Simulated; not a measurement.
# Pd4Sb4Te4, a composed functional: a self-consistent calculation at fixed positions

Program: an electronic-structure code (development build), plane waves with its own PAW datasets. The cell is a slab in vacuum. It was generated, and needn't be a real material.

## Input

Lengths are in Å, energies in eV and positions fractional. Keys for the starting density, mixing and convergence are left out.

```yaml
crystal:
  lattice:
    - [6.522345, 0.0, 0.0]
    - [-0.109097, -6.591705, 0.0]
    - [0.0, 0.0, 18.600797]
  atoms:
    - { symbol: Pd, position: [0.994145, 0.028408, 0.260898] }
    - { symbol: Pd, position: [0.517117, 0.001042, 0.092311] }
    - { symbol: Pd, position: [0.974496, 0.530671, 0.08594] }
    - { symbol: Pd, position: [0.490268, 0.515925, 0.257404] }
    - { symbol: Sb, position: [0.619402, 0.641718, 0.138484] }
    - { symbol: Sb, position: [0.116834, 0.39234, 0.215056] }
    - { symbol: Sb, position: [0.357429, 0.898862, 0.312379] }
    - { symbol: Sb, position: [0.880131, 0.148995, 0.051717] }
    - { symbol: Te, position: [0.374181, 0.394499, 0.042772] }
    - { symbol: Te, position: [0.850056, 0.641158, 0.316166] }
    - { symbol: Te, position: [0.602318, 0.148878, 0.219225] }
    - { symbol: Te, position: [0.128602, 0.886816, 0.130858] }
kpoints:
  mp_grid: { grid: [3, 3, 1], shift: [0.5, 0.0, 0.0] }
magnetization:
  spin_polarized: false
scf:
  occupations: { method: cold, width: 0.0553 }
  lower_state_search: "off"
hamiltonian:
  pseudopotentials: { kind: paw }
  xc: { exchange: b88, correlation: pbe }
basis:
  ecutwfc: 420
```

## Result

- Free energy: -81988.7990 eV per cell, -6832.3999 eV per atom (its zero depends on the PAW datasets)
- Energy extrapolated to zero smearing: -81988.7990 eV per cell
- Valence electrons: 196
- k-points at the start of the run: 5
- Spin: not polarised

Electrons near each atom are the smooth valence density's integral over a sphere (radii in Å: Pd 1.40, Sb 1.40, Te 1.40). The spheres may overlap, only waves up to 11 Å⁻¹ are summed, and the values aren't ionic charges.

| Atom | Electrons |
|---|---|
| Pd 1 | 17.27 |
| Pd 2 | 17.36 |
| Pd 3 | 17.34 |
| Pd 4 | 17.42 |
| Sb 5 | 13.14 |
| Sb 6 | 13.01 |
| Sb 7 | 12.97 |
| Sb 8 | 13.04 |
| Te 9 | 14.05 |
| Te 10 | 14.03 |
| Te 11 | 14.14 |
| Te 12 | 14.13 |

Long-wave Fourier components of the smooth valence density, as the integral over the cell of the density times exp(-iG·r), in electrons:

| h k l | d, Å | Re | Im |
|---|---|---|---|
| 0 0 1 | 18.601 | 71.6 | -144 |
| 0 0 2 | 9.300 | -45.0 | -62.3 |
| 0 1 0 | 6.592 | -1.07 | 1.08 |
| 1 0 0 | 6.521 | -1.71 | 2.50 |
| 0 1 1 | 6.213 | 4.20 | -15.3 |
| 0 1 -1 | 6.213 | -9.97 | -12.6 |
| 0 0 3 | 6.200 | 6.46 | -4.92 |
| 1 0 1 | 6.154 | 1.65 | 2.27 |
| 1 0 -1 | 6.154 | -2.60 | -1.43 |
| 0 1 2 | 5.378 | -12.7 | -9.49 |
| 0 1 -2 | 5.378 | 6.12 | -10.3 |
| 1 0 2 | 5.340 | 3.94 | 0.76 |
| 1 0 -2 | 5.340 | 1.64 | -0.93 |
| 1 -1 0 | 4.675 | 1.83 | -2.89 |

This state isn't known to be the ground state.
